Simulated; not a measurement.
# Rh6BLu8, r2SCAN: a self-consistent calculation at fixed positions

Program: an electronic-structure code (development build), plane waves with its own PAW datasets. The system is an isolated atom, molecule or cluster in a periodic box.

## Input

Lengths are in Å, energies in eV and positions fractional. Keys for the starting density, mixing and convergence are left out.

```yaml
crystal:
  lattice:
    - [13.700988, 0.0, 0.0]
    - [0.0, 14.342554, 0.0]
    - [0.0, 0.0, 13.509881]
  atoms:
    - { symbol: Rh, position: [0.506762529, 0.475034134, 0.346612265] }
    - { symbol: Rh, position: [0.641302377, 0.533609732, 0.492254127] }
    - { symbol: Rh, position: [0.469055563, 0.636523551, 0.471626251] }
    - { symbol: B, position: [0.501291516, 0.502407288, 0.499594612] }
    - { symbol: Lu, position: [0.615061306, 0.640287053, 0.323702658] }
    - { symbol: Rh, position: [0.534118438, 0.368467561, 0.524666964] }
    - { symbol: Lu, position: [0.680812484, 0.377349821, 0.378295772] }
    - { symbol: Rh, position: [0.360018485, 0.466335082, 0.499240441] }
    - { symbol: Lu, position: [0.329012539, 0.574060022, 0.325136575] }
    - { symbol: Lu, position: [0.391875643, 0.304909743, 0.385395037] }
    - { symbol: Rh, position: [0.499759375, 0.522540942, 0.644761425] }
    - { symbol: Lu, position: [0.605202355, 0.695090257, 0.611288474] }
    - { symbol: Lu, position: [0.671286648, 0.427071382, 0.671418432] }
    - { symbol: Lu, position: [0.319187516, 0.623787657, 0.616265473] }
    - { symbol: Lu, position: [0.391388703, 0.364399446, 0.676297342] }
kpoints:
  mp_grid: { grid: [1, 1, 1], shift: [0.0, 0.0, 0.0] }
magnetization:
  spin_polarized: false
scf:
  occupations: { method: fermi_dirac }
  lower_state_search: "off"
hamiltonian:
  pseudopotentials: { kind: paw }
  xc: r2scan
basis:
  ecutwfc: 500
```

## Result

- Free energy: -156588.1078 eV per cell, -10439.2072 eV per atom (its zero depends on the PAW datasets)
- Energy extrapolated to zero smearing: -156587.9478 eV per cell
- Valence electrons: 305
- k-points at the start of the run: 1
- Spin: not polarised

Electrons near each atom are the smooth valence density's integral over a sphere (radii in Å: Rh 1.40, B 1.15, Lu 1.40). The spheres may overlap, only waves up to 11 Å⁻¹ are summed, and the values aren't ionic charges.

| Atom | Electrons |
|---|---|
| Rh 1 | 16.38 |
| Rh 2 | 16.52 |
| Rh 3 | 16.45 |
| B 4 | 3.89 |
| Lu 5 | 22.76 |
| Rh 6 | 16.48 |
| Lu 7 | 22.76 |
| Rh 8 | 16.47 |
| Lu 9 | 22.71 |
| Lu 10 | 22.71 |
| Rh 11 | 16.51 |
| Lu 12 | 22.73 |
| Lu 13 | 22.74 |
| Lu 14 | 22.72 |
| Lu 15 | 22.77 |

Long-wave Fourier components of the smooth valence density, as its integral over the cell times exp(-iG·r), in electrons:

| h k l | d, Å | Re | Im |
|---|---|---|---|
| 0 1 0 | 14.343 | -218 | 0.88 |
| 1 0 0 | 13.701 | -209 | 1.54 |
| 0 0 1 | 13.510 | -206 | -3.07 |
| 1 1 0 | 9.907 | 145 | -1.70 |
| 1 -1 0 | 9.907 | 150 | -0.85 |
| 0 1 1 | 9.834 | 146 | 0.72 |
| 0 1 -1 | 9.834 | 146 | -2.98 |
| 1 0 1 | 9.620 | 144 | 0.44 |
| 1 0 -1 | 9.620 | 143 | -2.40 |
| 1 1 1 | 7.989 | -100 | 1.58 |
| 1 1 -1 | 7.989 | -98.5 | 1.83 |
| 1 -1 1 | 7.989 | -99.9 | -1.42 |
| 1 -1 -1 | 7.989 | -104 | 1.61 |
| 0 2 0 | 7.171 | 44.4 | 0.51 |

This state isn't known to be the ground state.
